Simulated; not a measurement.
# NZnLi, PBE: a self-consistent calculation at fixed positions

Program: an electronic-structure code (development build), plane waves with its own PAW datasets. The cell matches entry 1528616 of the Crystallography Open Database, at 1.024 times its volume per atom.

## Input

Lengths are in Å, energies in eV and positions fractional. Keys for the starting density, mixing and convergence are left out.

```yaml
crystal:
  lattice:
    - [0.0, 2.457857, 2.457857]
    - [2.457857, 0.0, 2.457857]
    - [2.457857, 2.457857, 0.0]
  atoms:
    - { symbol: "N", position: [0.0, 0.0, 0.0] }
    - { symbol: Zn, position: [0.75, 0.75, 0.75] }
    - { symbol: Li, position: [0.25, 0.25, 0.25] }
kpoints:
  mp_grid: { grid: [6, 6, 6], shift: [0.0, 0.0, 0.0] }
magnetization:
  spin_polarized: false
scf:
  occupations: { method: fermi_dirac }
  lower_state_search: "off"
hamiltonian:
  pseudopotentials: { kind: paw }
  xc: pbe
basis:
  ecutwfc: 420
```

## Result

- Free energy: -3908.4990 eV per cell, -1302.8330 eV per atom (its zero depends on the PAW datasets)
- Energy extrapolated to zero smearing: -3908.4985 eV per cell
- Valence electrons: 20
- k-points at the start of the run: 16
- Spin: not polarised

Electrons near each atom are the smooth valence density's integral over a sphere (radii in Å: N 1.02, Zn 1.40, Li 1.40). The spheres may overlap, only waves up to 11 Å⁻¹ are summed, and the values aren't ionic charges.

| Atom | Electrons |
|---|---|
| N 1 | 4.81 |
| Zn 2 | 11.60 |
| Li 3 | 3.69 |

Long-wave Fourier components of the smooth valence density, as its integral over the cell times exp(-iG·r), in electrons:

| h k l | d, Å | Re | Im |
|---|---|---|---|
| 0 0 1 | 2.838 | 3.32 | 6.33 |
| 0 1 0 | 2.838 | 3.32 | 6.33 |
| 1 0 0 | 2.838 | 3.32 | 6.33 |
| 1 1 1 | 2.838 | 3.32 | -6.33 |
| 0 1 1 | 2.458 | -6.36 | 0.00 |
| 1 0 1 | 2.458 | -6.36 | 0.00 |
| 1 1 0 | 2.458 | -6.36 | 0.00 |
| 0 1 -1 | 1.738 | 8.50 | 0.00 |
| 1 0 -1 | 1.738 | 8.50 | 0.00 |
| 1 1 2 | 1.738 | 8.50 | 0.00 |
| 1 2 1 | 1.738 | 8.50 | 0.00 |
| 1 -1 0 | 1.738 | 8.50 | 0.00 |
| 2 1 1 | 1.738 | 8.50 | 0.00 |
| 0 1 2 | 1.482 | 0.93 | -3.59 |

This state isn't known to be the ground state.
